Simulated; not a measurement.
# BiAgCs2Br6, a composed functional: a self-consistent calculation at fixed positions

Program: an electronic-structure code (development build), plane waves with its own PAW datasets. The cell is strained, with displaced atoms. It was generated, and needn't be a real material.

## Input

Lengths are in Å, energies in eV and positions fractional. Keys for the starting density, mixing and convergence are left out.

```yaml
crystal:
  lattice:
    - [-0.189589, 5.672454, 5.675077]
    - [5.641067, -0.11923, 5.604717]
    - [5.703303, 5.664331, -0.181466]
  atoms:
    - { symbol: Bi, position: [0.000473, 0.997333, 0.994318] }
    - { symbol: Ag, position: [0.498397, 0.502969, 0.501521] }
    - { symbol: Cs, position: [0.244095, 0.249658, 0.254298] }
    - { symbol: Cs, position: [0.747894, 0.752107, 0.754732] }
    - { symbol: Br, position: [0.252312, 0.742727, 0.251116] }
    - { symbol: Br, position: [0.246279, 0.747559, 0.753646] }
    - { symbol: Br, position: [0.7506, 0.259437, 0.745225] }
    - { symbol: Br, position: [0.75167, 0.254221, 0.247025] }
    - { symbol: Br, position: [0.24418, 0.250916, 0.749154] }
    - { symbol: Br, position: [0.748994, 0.750346, 0.252247] }
kpoints:
  mp_grid: { grid: [2, 2, 2], shift: [0, 0, 0] }
magnetization:
  spin_polarized: false
scf:
  occupations: { method: fermi_dirac }
hamiltonian:
  pseudopotentials: { kind: paw }
  xc:
    exchange: hjs_pbesol
    correlation: pbesol
    exx: { coeff: 0.198, omega: 0.254 }
basis:
  ecutwfc: 420
```

## Result

The hybrid ran on the mesh above. Its free energy and density were then corrected to a 3×3×3 mesh, by adding the change that a PBEsol run showed between the two meshes.

- Free energy: -47532.7351 eV per cell, -4753.2735 eV per atom (its zero depends on the PAW datasets)
- Valence electrons: 94
- k-points at the start of the run: 8
- Spin: not polarised

Electrons near each atom are the smooth valence density's integral over a sphere (radii in Å: Bi 1.40, Ag 1.40, Cs 1.40, Br 1.40). The spheres may overlap, only waves up to 11 Å⁻¹ are summed, and the values aren't ionic charges.

| Atom | Electrons |
|---|---|
| Bi 1 | 12.54 |
| Ag 2 | 17.85 |
| Cs 3 | 6.66 |
| Cs 4 | 6.66 |
| Br 5 | 6.06 |
| Br 6 | 6.07 |
| Br 7 | 6.06 |
| Br 8 | 6.05 |
| Br 9 | 6.06 |
| Br 10 | 6.06 |

Long-wave Fourier components of the smooth valence density, as its integral over the cell times exp(-iG·r), in electrons:

| h k l | d, Å | Re | Im |
|---|---|---|---|
| 1 0 0 | 6.731 | -4.10 | -0.18 |
| 0 0 1 | 6.719 | -4.67 | 0.57 |
| 0 1 0 | 6.623 | -5.39 | 0.52 |
| 1 1 1 | 6.441 | -4.51 | 0.89 |
| 0 1 1 | 5.762 | 27.2 | 0.64 |
| 1 0 1 | 5.726 | 27.1 | 0.65 |
| 1 1 0 | 5.726 | 27.2 | -0.59 |
| 1 0 -1 | 4.154 | 25.9 | -0.07 |
| 1 -1 0 | 4.109 | 25.7 | 0.67 |
| 0 1 -1 | 4.090 | 25.7 | 0.02 |
| 1 1 2 | 4.016 | 25.4 | 0.13 |
| 2 1 1 | 4.009 | 25.4 | 0.36 |
| 1 2 1 | 3.975 | 25.2 | -0.14 |
| 1 -1 -1 | 3.529 | -5.35 | -1.04 |

This state isn't known to be the ground state.
